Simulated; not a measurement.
# In8, PBE: a self-consistent calculation at fixed positions

Program: an electronic-structure code (development build), plane waves with its own PAW datasets. The cell is strained, with displaced atoms. It was generated, and needn't be a real material.

## Input

Lengths are in Å, energies in eV and positions fractional. Keys for the starting density, mixing and convergence are left out.

```yaml
crystal:
  lattice:
    - [-4.79191, 1.598055, 2.44069]
    - [-0.00751, -3.203255, 4.871266]
    - [3.187369, 3.200273, 4.86437]
  atoms:
    - { symbol: In, position: [0.000548, 0.007638, 0.997482] }
    - { symbol: In, position: [0.994066, 0.993557, 0.489072] }
    - { symbol: In, position: [0.475228, 0.996169, 0.757944] }
    - { symbol: In, position: [0.740069, 0.517436, 0.119653] }
    - { symbol: In, position: [0.511346, 0.996253, 0.221206] }
    - { symbol: In, position: [0.292175, 0.519735, 0.357298] }
    - { symbol: In, position: [0.719551, 0.510495, 0.650139] }
    - { symbol: In, position: [0.235353, 0.480343, 0.871645] }
kpoints:
  mp_grid: { grid: [4, 4, 3], shift: [0.5, 0.0, 0.5] }
magnetization:
  spin_polarized: false
scf:
  occupations: { method: fermi_dirac, width: 0.0738 }
  lower_state_search: "off"
hamiltonian:
  pseudopotentials: { kind: paw }
  xc: pbe
basis:
  ecutwfc: 420
```

## Result

- Free energy: -44782.0956 eV per cell, -5597.7619 eV per atom (its zero depends on the PAW datasets)
- Energy extrapolated to zero smearing: -44782.0639 eV per cell
- Valence electrons: 104
- k-points at the start of the run: 24
- Spin: not polarised

Electrons near each atom are the smooth valence density's integral over a sphere (radii in Å: In 1.40). The spheres may overlap, only waves up to 11 Å⁻¹ are summed, and the values aren't ionic charges.

| Atom | Electrons |
|---|---|
| In 1 | 11.45 |
| In 2 | 11.38 |
| In 3 | 11.44 |
| In 4 | 11.46 |
| In 5 | 11.46 |
| In 6 | 11.43 |
| In 7 | 11.43 |
| In 8 | 11.45 |

Long-wave Fourier components of the smooth valence density, as its integral over the cell times exp(-iG·r), in electrons:

| h k l | d, Å | Re | Im |
|---|---|---|---|
| 0 0 1 | 6.224 | 4.94 | 0.33 |
| 1 0 0 | 5.485 | -4.39 | -0.33 |
| 0 1 0 | 5.352 | 0.21 | 2.29 |
| 0 1 1 | 5.000 | 2.42 | -3.23 |
| 1 1 0 | 4.296 | 2.47 | -1.87 |
| 1 0 -1 | 4.174 | -0.11 | -0.68 |
| 1 0 1 | 4.058 | 1.37 | 1.24 |
| 1 1 1 | 4.051 | -3.25 | -5.13 |
| 0 1 -1 | 3.504 | -1.57 | -0.82 |
| 1 -1 0 | 3.490 | 5.19 | 0.36 |
| 1 -1 -1 | 3.419 | -5.89 | 0.35 |
| 0 1 2 | 3.215 | 5.90 | -1.55 |
| 1 1 -1 | 3.178 | -8.62 | 1.52 |
| 0 0 2 | 3.112 | -3.48 | -0.47 |

This state isn't known to be the ground state.
